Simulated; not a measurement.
# SrAs2Cu4, r2SCAN: a self-consistent calculation at fixed positions

Program: an electronic-structure code (development build), plane waves with its own PAW datasets. The cell is a crystal's, with a point defect. It was generated, and needn't be a real material.

## Input

Lengths are in Å, energies in eV and positions fractional. Keys for the starting density, mixing and convergence are left out.

```yaml
crystal:
  lattice:
    - [2.071242, 3.604603, -0.010534]
    - [-2.0874, 3.613931, 0.00577]
    - [-0.024939, -2.411293, 7.733554]
  atoms:
    - { symbol: Sr, position: [0.034028, 0.009835, 0.031713] }
    - { symbol: As, position: [0.282447, 0.249331, 0.728371] }
    - { symbol: Cu, position: [0.765557, 0.722498, 0.262434] }
    - { symbol: Cu, position: [0.152444, 0.136442, 0.453538] }
    - { symbol: Cu, position: [0.889138, 0.843583, 0.566469] }
    - { symbol: Cu, position: [0.456681, 0.449541, 0.326967] }
    - { symbol: As, position: [0.540619, 0.573963, 0.675957] }
kpoints:
  mp_grid: { grid: [5, 5, 3], shift: [0.5, 0.5, 0.5] }
magnetization:
  spin_polarized: false
scf:
  occupations: { method: fermi_dirac }
  lower_state_search: "off"
hamiltonian:
  pseudopotentials: { kind: paw }
  xc: r2scan
basis:
  ecutwfc: 500
```

## Result

- Free energy: -39807.4817 eV per cell, -5686.7831 eV per atom (its zero depends on the PAW datasets)
- Energy extrapolated to zero smearing: -39807.4406 eV per cell
- Valence electrons: 116
- k-points at the start of the run: 38
- Spin: not polarised

Electrons near each atom are the smooth valence density's integral over a sphere (radii in Å: Sr 1.40, As 1.40, Cu 1.40). The spheres may overlap, only waves up to 11 Å⁻¹ are summed, and the values aren't ionic charges.

| Atom | Electrons |
|---|---|
| Sr 1 | 8.07 |
| As 2 | 14.67 |
| Cu 3 | 18.72 |
| Cu 4 | 19.00 |
| Cu 5 | 18.91 |
| Cu 6 | 18.69 |
| As 7 | 14.46 |

Long-wave Fourier components of the smooth valence density, as its integral over the cell times exp(-iG·r), in electrons:

| h k l | d, Å | Re | Im |
|---|---|---|---|
| 0 0 1 | 7.732 | -43.6 | -7.53 |
| 0 0 2 | 3.866 | -13.5 | -2.01 |
| 0 1 0 | 3.571 | -3.06 | 5.17 |
| 1 1 -1 | 3.567 | 3.37 | -2.07 |
| 1 0 0 | 3.550 | -0.17 | -0.72 |
| 1 1 0 | 3.445 | -5.32 | 1.31 |
| 1 0 -1 | 3.442 | -14.3 | 1.62 |
| 0 1 -1 | 3.441 | -9.64 | -7.04 |
| 0 1 1 | 3.073 | 6.91 | 5.90 |
| 1 1 -2 | 3.066 | 5.97 | -6.51 |
| 1 0 1 | 3.046 | 8.40 | 4.30 |
| 1 0 -2 | 2.853 | 18.8 | -0.33 |
| 1 1 1 | 2.847 | 2.19 | -1.53 |
| 0 1 -2 | 2.841 | 15.3 | 1.08 |

This state isn't known to be the ground state.
